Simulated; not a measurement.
# Lu2Ni2F8, PBE with spin-orbit coupling: a self-consistent calculation at fixed positions

Program: an electronic-structure code (development build), plane waves with its own PAW datasets. The cell is a known structure type with other elements put in, at an estimated volume. It was generated, and needn't be a real material.

## Input

Lengths are in Å, energies in eV and positions fractional. Keys for the starting density, mixing and convergence are left out.

```yaml
crystal:
  lattice:
    - [5.842542, 0.0, 0.0]
    - [0.0, 4.999561, 0.0]
    - [-2.446581, 0.0, 5.432738]
  atoms:
    - { symbol: Lu, position: [0.5, 0.5, 0.0] }
    - { symbol: Lu, position: [0.5, 0.0, 0.5] }
    - { symbol: Ni, position: [0.0, 0.0, 0.0] }
    - { symbol: Ni, position: [0.0, 0.5, 0.5] }
    - { symbol: F, position: [0.8532, 0.7924, 0.6668] }
    - { symbol: F, position: [0.1468, 0.2924, 0.8332] }
    - { symbol: F, position: [0.1468, 0.2076, 0.3332] }
    - { symbol: F, position: [0.8532, 0.7076, 0.1668] }
    - { symbol: F, position: [0.3249, 0.6844, 0.6239] }
    - { symbol: F, position: [0.6751, 0.1844, 0.8761] }
    - { symbol: F, position: [0.6751, 0.3156, 0.3761] }
    - { symbol: F, position: [0.3249, 0.8156, 0.1239] }
kpoints:
  mp_grid: { grid: [4, 4, 4], shift: [0.0, 0.5, 0.5] }
magnetization:
  noncollinear: true
  spin_orbit: true
scf:
  occupations: { method: fermi_dirac }
hamiltonian:
  pseudopotentials: { kind: paw_fr }
  xc: pbe
basis:
  ecutwfc: 420
```

## Result

- Free energy: -47654.5447 eV per cell, -3971.2121 eV per atom (its zero depends on the PAW datasets)
- Energy extrapolated to zero smearing: -47654.3809 eV per cell
- Valence electrons: 142
- k-points at the start of the run: 16
- Spin: spinor wavefunctions, with every site's spin moment under 0.01 μB

Electrons near each atom are the smooth valence density's integral over a sphere (radii in Å: Lu 1.40, Ni 1.38, F 0.96). The spheres may overlap, only waves up to 11 Å⁻¹ are summed, and the values aren't ionic charges.

| Atom | Electrons |
|---|---|
| Lu 1 | 23.03 |
| Lu 2 | 23.03 |
| Ni 3 | 17.75 |
| Ni 4 | 17.75 |
| F 5 | 6.73 |
| F 6 | 6.73 |
| F 7 | 6.73 |
| F 8 | 6.73 |
| F 9 | 6.77 |
| F 10 | 6.77 |
| F 11 | 6.77 |
| F 12 | 6.77 |

Long-wave Fourier components of the smooth valence density, as its integral over the cell times exp(-iG·r), in electrons:

| h k l | d, Å | Re | Im |
|---|---|---|---|
| 1 0 0 | 5.327 | -6.28 | 0.00 |
| 0 1 1 | 3.679 | -4.80 | 0.00 |
| 0 1 -1 | 3.679 | -4.80 | 0.00 |
| 1 1 0 | 3.646 | 0.95 | 0.00 |
| 1 -1 0 | 3.646 | -0.95 | 0.00 |
| 1 1 -1 | 3.519 | 71.6 | 0.00 |
| 1 -1 -1 | 3.519 | 71.6 | 0.00 |
| 1 0 -2 | 2.962 | -9.47 | 0.00 |
| 0 0 2 | 2.716 | 48.3 | 0.00 |
| 1 1 1 | 2.697 | 44.9 | 0.00 |
| 1 -1 1 | 2.697 | 44.9 | 0.00 |
| 2 0 0 | 2.664 | 40.1 | 0.00 |
| 1 1 -2 | 2.548 | 6.17 | 0.00 |
| 1 -1 -2 | 2.548 | -6.17 | 0.00 |

A later search on this cell and these settings reached a state 55 meV per atom lower, so the state above isn't the ground state.
